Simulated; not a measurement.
# NH2, B3LYP: a self-consistent calculation at fixed positions

Program: an electronic-structure code (development build), plane waves with its own PAW datasets. The system is an isolated atom, molecule or cluster in a periodic box.

## Input

Lengths are in Å, energies in eV and positions fractional. Keys for the starting density, mixing and convergence are left out.

```yaml
crystal:
  lattice:
    - [10.593158, 0.0, 0.0]
    - [0.0, 10.837878, 0.0]
    - [0.0, 0.0, 10.510677]
  atoms:
    - { symbol: "N", position: [0.488655683, 0.505727628, 0.461420235], spin: 1.0 }
    - { symbol: H, position: [0.550577576, 0.446976588, 0.498135697], spin: 0.0 }
    - { symbol: H, position: [0.449422424, 0.553023412, 0.538579765], spin: 0.0 }
kpoints:
  mp_grid: { grid: [1, 1, 1], shift: [0, 0, 0] }
magnetization:
  spin_polarized: true
scf:
  occupations: { method: fermi_dirac }
hamiltonian:
  pseudopotentials: { kind: paw }
  xc: b3lyp
basis:
  ecutwfc: 420
```

## Result

- Free energy: -416.1450 eV per cell, -138.7150 eV per atom (its zero depends on the PAW datasets)
- Valence electrons: 7
- k-points at the start of the run: 1
- Spin: collinear
- Total spin moment of the cell: about 1.0 μB

Electrons near each atom are the smooth valence density's integral over a sphere (radii in Å: N 1.02, H 0.66). The spheres may overlap, only waves up to 11 Å⁻¹ are summed, and the values aren't ionic charges. The spin moments are the program's own, from other spheres that don't overlap.

| Atom | Electrons | Spin moment, μB |
|---|---|---|
| N 1 | 4.97 | 0.23 |
| H 2 | 1.02 | 0.00 |
| H 3 | 0.92 | -0.01 |

Long-wave Fourier components of the smooth valence density, as its integral over the cell times exp(-iG·r), in electrons:

| h k l | d, Å | Re | Im |
|---|---|---|---|
| 0 1 0 | 10.838 | -6.67 | 0.20 |
| 1 0 0 | 10.593 | -6.66 | -0.39 |
| 0 0 1 | 10.511 | -6.52 | -1.12 |
| 1 1 0 | 7.575 | 6.51 | 0.18 |
| 1 -1 0 | 7.575 | 6.19 | 0.56 |
| 0 1 1 | 7.545 | 6.22 | 0.91 |
| 0 1 -1 | 7.545 | 6.23 | -1.26 |
| 1 0 1 | 7.461 | 6.16 | 1.43 |
| 1 0 -1 | 7.461 | 6.26 | -0.73 |
| 1 1 1 | 6.146 | -6.02 | -1.20 |
| 1 1 -1 | 6.146 | -6.13 | 0.87 |
| 1 -1 1 | 6.146 | -5.73 | -1.56 |
| 1 -1 -1 | 6.146 | -5.82 | 0.55 |
| 0 2 0 | 5.419 | 5.79 | -0.35 |

This state isn't known to be the ground state.
